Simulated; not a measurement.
# ZrTe4Ag2Rb2, r2SCAN: a self-consistent calculation at fixed positions

Program: an electronic-structure code (development build), plane waves with its own PAW datasets. The cell is a slab in vacuum. It was generated, and needn't be a real material.

## Input

Lengths are in Å, energies in eV and positions fractional. Keys for the starting density, mixing and convergence are left out.

```yaml
crystal:
  lattice:
    - [7.951262, 0.0, 0.0]
    - [-2.538158, -5.864226, 0.0]
    - [0.0, 0.0, 21.96789051]
  atoms:
    - { symbol: Zr, position: [0.018804, 0.049193, 0.53006889] }
    - { symbol: Te, position: [0.22117, 0.4309, 0.60892766] }
    - { symbol: Te, position: [0.81056, 0.733254, 0.60016699] }
    - { symbol: Te, position: [0.794148, 0.160946, 0.46216435] }
    - { symbol: Te, position: [0.210376, 0.889832, 0.46151138] }
    - { symbol: Ag, position: [0.995779, 0.007443, 0.38692837] }
    - { symbol: Ag, position: [0.017278, 0.551867, 0.53569394] }
    - { symbol: Rb, position: [0.522445, 0.085489, 0.61307163] }
    - { symbol: Rb, position: [0.486008, 0.514009, 0.45857387] }
kpoints:
  mp_grid: { grid: [3, 3, 1], shift: [0.5, 0.5, 0.0] }
magnetization:
  spin_polarized: false
scf:
  occupations: { method: methfessel_paxton, width: 0.0317 }
  lower_state_search: "off"
hamiltonian:
  pseudopotentials: { kind: paw }
  xc: r2scan
efield:
  axis: 3
  dipole_correction: true
  amplitude: -0.134
basis:
  ecutwfc: 500
```

## Result

- Free energy: -53943.7482 eV per cell, -5993.7498 eV per atom (its zero depends on the PAW datasets)
- Energy extrapolated to zero smearing: -53943.7482 eV per cell
- Valence electrons: 132
- k-points at the start of the run: 5
- Spin: not polarised

Electrons near each atom are the smooth valence density's integral over a sphere (radii in Å: Zr 1.40, Te 1.40, Ag 1.40, Rb 1.40). The spheres may overlap, only waves up to 11 Å⁻¹ are summed, and the values aren't ionic charges.

| Atom | Electrons |
|---|---|
| Zr 1 | 10.21 |
| Te 2 | 14.18 |
| Te 3 | 14.27 |
| Te 4 | 14.25 |
| Te 5 | 14.31 |
| Ag 6 | 17.99 |
| Ag 7 | 18.20 |
| Rb 8 | 7.44 |
| Rb 9 | 7.45 |

Long-wave Fourier components of the smooth valence density, as its integral over the cell times exp(-iG·r), in electrons:

| h k l | d, Å | Re | Im |
|---|---|---|---|
| 0 0 1 | 21.968 | -115 | 9.54 |
| 0 0 2 | 10.984 | 73.2 | -13.6 |
| 0 0 3 | 7.323 | -25.1 | 10.3 |
| 1 0 0 | 7.297 | 46.0 | -3.21 |
| 1 0 1 | 6.925 | -39.8 | -2.56 |
| 1 0 -1 | 6.925 | -42.1 | 8.11 |
| 1 0 2 | 6.078 | 26.6 | 3.40 |
| 1 0 -2 | 6.078 | 29.4 | -7.06 |
| 0 1 0 | 5.864 | 12.9 | 3.78 |
| 1 -1 0 | 5.843 | 10.7 | 2.73 |
| 0 1 1 | 5.666 | -14.1 | -23.5 |
| 0 1 -1 | 5.666 | -6.56 | 16.6 |
| 1 -1 1 | 5.646 | -7.35 | -6.90 |
| 1 -1 -1 | 5.646 | -3.47 | 4.20 |

This state isn't known to be the ground state.
